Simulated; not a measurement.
# DyPd, r2SCAN: a self-consistent calculation at fixed positions

Program: an electronic-structure code (development build), plane waves with its own PAW datasets. The cell is a known structure type with other elements put in, at an estimated volume. It was generated, and needn't be a real material.

## Input

Lengths are in Å, energies in eV and positions fractional. Keys for the starting density, mixing and convergence are left out.

```yaml
crystal:
  lattice:
    - [0.0, 2.56213472, 2.56213472]
    - [2.56213472, 0.0, 2.56213472]
    - [2.56213472, 2.56213472, 0.0]
  atoms:
    - { symbol: Dy, position: [0.0, 0.0, 0.0], spin: 5.0 }
    - { symbol: Pd, position: [0.5, 0.5, 0.5], spin: 1.0 }
kpoints:
  mp_grid: { grid: [6, 6, 6], shift: [0.0, 0.0, 0.0] }
magnetization:
  spin_polarized: true
scf:
  occupations: { method: fermi_dirac }
hamiltonian:
  pseudopotentials: { kind: paw }
  xc: r2scan
basis:
  ecutwfc: 500
```

## Result

- Free energy: -17603.6087 eV per cell, -8801.8044 eV per atom (its zero depends on the PAW datasets)
- Energy extrapolated to zero smearing: -17603.5797 eV per cell
- Valence electrons: 38
- k-points at the start of the run: 112 (the crystal's symmetry wasn't imposed)
- Spin: collinear
- Total spin moment of the cell: about 4.9 μB

Electrons near each atom are the smooth valence density's integral over a sphere (radii in Å: Dy 1.40, Pd 1.40). The spheres may overlap, only waves up to 11 Å⁻¹ are summed, and the values aren't ionic charges. The spin moments are the program's own, from other spheres that don't overlap.

| Atom | Electrons | Spin moment, μB |
|---|---|---|
| Dy 1 | 18.42 | 4.82 |
| Pd 2 | 17.96 | 0.01 |

Long-wave Fourier components of the smooth valence density, as the integral over the cell of the density times exp(-iG·r), in electrons:

| h k l | d, Å | Re | Im |
|---|---|---|---|
| 0 1 0 | 2.958 | 0.92 | 0.00 |
| 1 0 0 | 2.958 | 0.92 | 0.00 |
| 0 0 1 | 2.958 | 0.91 | 0.00 |
| 1 1 1 | 2.958 | 0.91 | 0.00 |
| 0 1 1 | 2.562 | 21.2 | 0.00 |
| 1 0 1 | 2.562 | 21.2 | 0.00 |
| 1 1 0 | 2.562 | 21.2 | 0.00 |
| 1 -1 0 | 1.812 | 13.7 | 0.00 |
| 0 1 -1 | 1.812 | 13.7 | 0.00 |
| 1 0 -1 | 1.812 | 13.7 | 0.00 |
| 1 2 1 | 1.812 | 13.7 | 0.00 |
| 2 1 1 | 1.812 | 13.7 | 0.00 |
| 1 1 2 | 1.812 | 13.7 | 0.00 |
| 0 2 1 | 1.545 | 1.25 | 0.00 |

This state isn't known to be the ground state. An open f shell has many self-consistent states, and a run often ends in a higher one.
